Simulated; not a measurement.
# Mo2Te4, HSE06: a self-consistent calculation at fixed positions

Program: an electronic-structure code (development build), plane waves with its own PAW datasets. The cell is strained, with displaced atoms. It was generated, and needn't be a real material.

## Input

Lengths are in Å, energies in eV and positions fractional. Keys for the starting density, mixing and convergence are left out.

```yaml
crystal:
  lattice:
    - [1.81813, 3.021351, 0.068945]
    - [-1.742241, 2.977537, 0.054499]
    - [0.057378, 0.283071, 13.98722]
  atoms:
    - { symbol: Mo, position: [0.322738, 0.318716, 0.24786] }
    - { symbol: Mo, position: [0.658501, 0.69533, 0.748392] }
    - { symbol: Te, position: [0.3375, 0.335144, 0.626871] }
    - { symbol: Te, position: [0.6583, 0.693967, 0.124018] }
    - { symbol: Te, position: [0.347573, 0.298638, 0.87671] }
    - { symbol: Te, position: [0.683552, 0.680478, 0.372215] }
kpoints:
  mp_grid: { grid: [4, 4, 1], shift: [0, 0, 0] }
magnetization:
  spin_polarized: false
scf:
  occupations: { method: fermi_dirac }
hamiltonian:
  pseudopotentials: { kind: paw }
  xc: hse06
basis:
  ecutwfc: 420
```

## Result

The hybrid ran on the mesh above. Its free energy and density were then corrected to a 6×6×2 mesh, by adding the change that a PBE run showed between the two meshes.

- Free energy: -37854.5790 eV per cell, -6309.0965 eV per atom (its zero depends on the PAW datasets)
- Valence electrons: 92
- k-points at the start of the run: 10
- Spin: not polarised

Electrons near each atom are the smooth valence density's integral over a sphere (radii in Å: Mo 1.40, Te 1.40). The spheres may overlap, only waves up to 11 Å⁻¹ are summed, and the values aren't ionic charges.

| Atom | Electrons |
|---|---|
| Mo 1 | 12.80 |
| Mo 2 | 12.79 |
| Te 3 | 14.30 |
| Te 4 | 14.28 |
| Te 5 | 14.23 |
| Te 6 | 14.27 |

Long-wave Fourier components of the smooth valence density, as its integral over the cell times exp(-iG·r), in electrons:

| h k l | d, Å | Re | Im |
|---|---|---|---|
| 0 0 1 | 13.978 | 0.55 | -0.11 |
| 0 0 2 | 6.989 | -25.1 | -0.59 |
| 0 0 3 | 4.659 | 1.10 | 0.27 |
| 0 0 4 | 3.494 | -24.4 | 0.78 |
| 1 0 0 | 3.094 | -27.7 | 0.32 |
| 1 0 1 | 3.039 | 8.05 | -2.18 |
| 0 1 0 | 3.028 | -20.9 | 0.55 |
| 1 0 -1 | 3.004 | -10.8 | 1.34 |
| 1 1 0 | 2.997 | -31.5 | 1.03 |
| 0 1 1 | 2.968 | 11.8 | -0.19 |
| 1 1 1 | 2.955 | -10.1 | 0.68 |
| 0 1 -1 | 2.950 | -8.25 | -0.92 |
| 1 1 -1 | 2.906 | 8.53 | -2.15 |
| 1 0 2 | 2.858 | 6.17 | 1.21 |

This state isn't known to be the ground state.
